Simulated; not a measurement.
# K2P2Mn2, r2SCAN: a self-consistent calculation at fixed positions

Program: an electronic-structure code (development build), plane waves with its own PAW datasets. The cell is disordered. It was generated, and needn't be a real material.

## Input

Lengths are in Å, energies in eV and positions fractional. Keys for the starting density, mixing and convergence are left out.

```yaml
crystal:
  lattice:
    - [5.011693, 0.98308, -0.026875]
    - [-0.287117, 5.374677, -0.506082]
    - [0.096254, -0.980701, 5.753718]
  atoms:
    - { symbol: K, position: [0.214825, 0.092756, 0.532424] }
    - { symbol: K, position: [0.679187, 0.387496, 0.927407] }
    - { symbol: P, position: [0.184758, 0.40069, 0.178264] }
    - { symbol: P, position: [0.108287, 0.705887, 0.930152] }
    - { symbol: Mn, position: [0.872932, 0.646886, 0.527143] }
    - { symbol: Mn, position: [0.726142, 0.959337, 0.212259] }
kpoints:
  mp_grid: { grid: [4, 4, 3], shift: [0.0, 0.0, 0.5] }
magnetization:
  spin_polarized: false
scf:
  occupations: { method: fermi_dirac, width: 0.0121 }
  lower_state_search: "off"
hamiltonian:
  pseudopotentials: { kind: paw }
  xc: r2scan
basis:
  ecutwfc: 500
```

## Result

- Free energy: -12402.8959 eV per cell, -2067.1493 eV per atom (its zero depends on the PAW datasets)
- Energy extrapolated to zero smearing: -12402.8959 eV per cell
- Valence electrons: 58
- k-points at the start of the run: 26
- Spin: not polarised

Electrons near each atom are the smooth valence density's integral over a sphere (radii in Å: K 1.40, P 1.39, Mn 1.40). The spheres may overlap, only waves up to 11 Å⁻¹ are summed, and the values aren't ionic charges.

| Atom | Electrons |
|---|---|
| K 1 | 7.90 |
| K 2 | 7.96 |
| P 3 | 4.27 |
| P 4 | 4.33 |
| Mn 5 | 14.03 |
| Mn 6 | 13.94 |

Long-wave Fourier components of the smooth valence density, as the integral over the cell of the density times exp(-iG·r), in electrons:

| h k l | d, Å | Re | Im |
|---|---|---|---|
| 0 0 1 | 5.636 | -5.53 | -7.86 |
| 0 1 0 | 5.169 | 1.32 | 6.63 |
| 1 0 0 | 5.056 | 9.92 | 16.1 |
| 0 1 -1 | 4.425 | -2.52 | 4.68 |
| 1 1 0 | 3.896 | -14.2 | 8.16 |
| 1 0 1 | 3.793 | -2.57 | 4.61 |
| 1 0 -1 | 3.735 | -16.9 | 0.41 |
| 1 1 -1 | 3.521 | 4.51 | 0.05 |
| 0 1 1 | 3.395 | 0.84 | -18.1 |
| 1 -1 0 | 3.387 | 4.07 | -8.25 |
| 1 -1 1 | 3.167 | 9.86 | 9.75 |
| 1 1 1 | 2.960 | 25.8 | 10.7 |
| 0 0 2 | 2.818 | 7.96 | -5.83 |
| 0 1 -2 | 2.799 | -15.5 | 8.67 |

This state isn't known to be the ground state. Spin polarisation was switched off, and a magnetic state may lie much lower.
